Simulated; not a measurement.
# SnLi2Au, r2SCAN with spin-orbit coupling: a self-consistent calculation at fixed positions

Program: an electronic-structure code (development build), plane waves with its own PAW datasets. The cell matches entry 1510220 of the Crystallography Open Database, at 1.035 times its volume per atom.

## Input

Lengths are in Å, energies in eV and positions fractional. Keys for the starting density, mixing and convergence are left out.

```yaml
crystal:
  lattice:
    - [0.0, 3.256419, 3.256419]
    - [3.256419, 0.0, 3.256419]
    - [3.256419, 3.256419, 0.0]
  atoms:
    - { symbol: Sn, position: [0.0, 0.0, 0.0] }
    - { symbol: Li, position: [0.5, 0.5, 0.5] }
    - { symbol: Li, position: [0.25, 0.25, 0.25] }
    - { symbol: Au, position: [0.75, 0.75, 0.75] }
kpoints:
  mp_grid: { grid: [5, 5, 5], shift: [0.0, 0.0, 0.0] }
magnetization:
  noncollinear: true
  spin_orbit: true
scf:
  occupations: { method: fermi_dirac }
hamiltonian:
  pseudopotentials: { kind: paw_fr }
  xc: r2scan
basis:
  ecutwfc: 500
```

## Result

- Free energy: -19579.5274 eV per cell, -4894.8818 eV per atom (its zero depends on the PAW datasets)
- Energy extrapolated to zero smearing: -19579.5131 eV per cell
- Valence electrons: 39
- k-points at the start of the run: 10
- Spin: spinor wavefunctions, with every site's spin moment under 0.01 μB

Electrons near each atom are the smooth valence density's integral over a sphere (radii in Å: Sn 1.40, Li 1.40, Au 1.40). The spheres may overlap, only waves up to 11 Å⁻¹ are summed, and the values aren't ionic charges.

| Atom | Electrons |
|---|---|
| Sn 1 | 12.32 |
| Li 2 | 2.70 |
| Li 3 | 2.69 |
| Au 4 | 17.92 |

Long-wave Fourier components of the smooth valence density, as its integral over the cell times exp(-iG·r), in electrons:

| h k l | d, Å | Re | Im |
|---|---|---|---|
| 0 0 1 | 3.760 | 7.58 | 11.8 |
| 0 1 0 | 3.760 | 7.58 | 11.8 |
| 1 0 0 | 3.760 | 7.58 | 11.8 |
| 1 1 1 | 3.760 | 7.58 | -11.8 |
| 0 1 1 | 3.256 | -3.80 | 0.00 |
| 1 0 1 | 3.256 | -3.80 | 0.00 |
| 1 1 0 | 3.256 | -3.80 | 0.00 |
| 0 1 -1 | 2.303 | 18.0 | 0.00 |
| 1 0 -1 | 2.303 | 18.0 | 0.00 |
| 1 1 2 | 2.303 | 18.0 | 0.00 |
| 1 2 1 | 2.303 | 18.0 | 0.00 |
| 1 -1 0 | 2.303 | 18.0 | 0.00 |
| 2 1 1 | 2.303 | 18.0 | 0.00 |
| 0 1 2 | 1.964 | 3.60 | -5.28 |

This state isn't known to be the ground state.
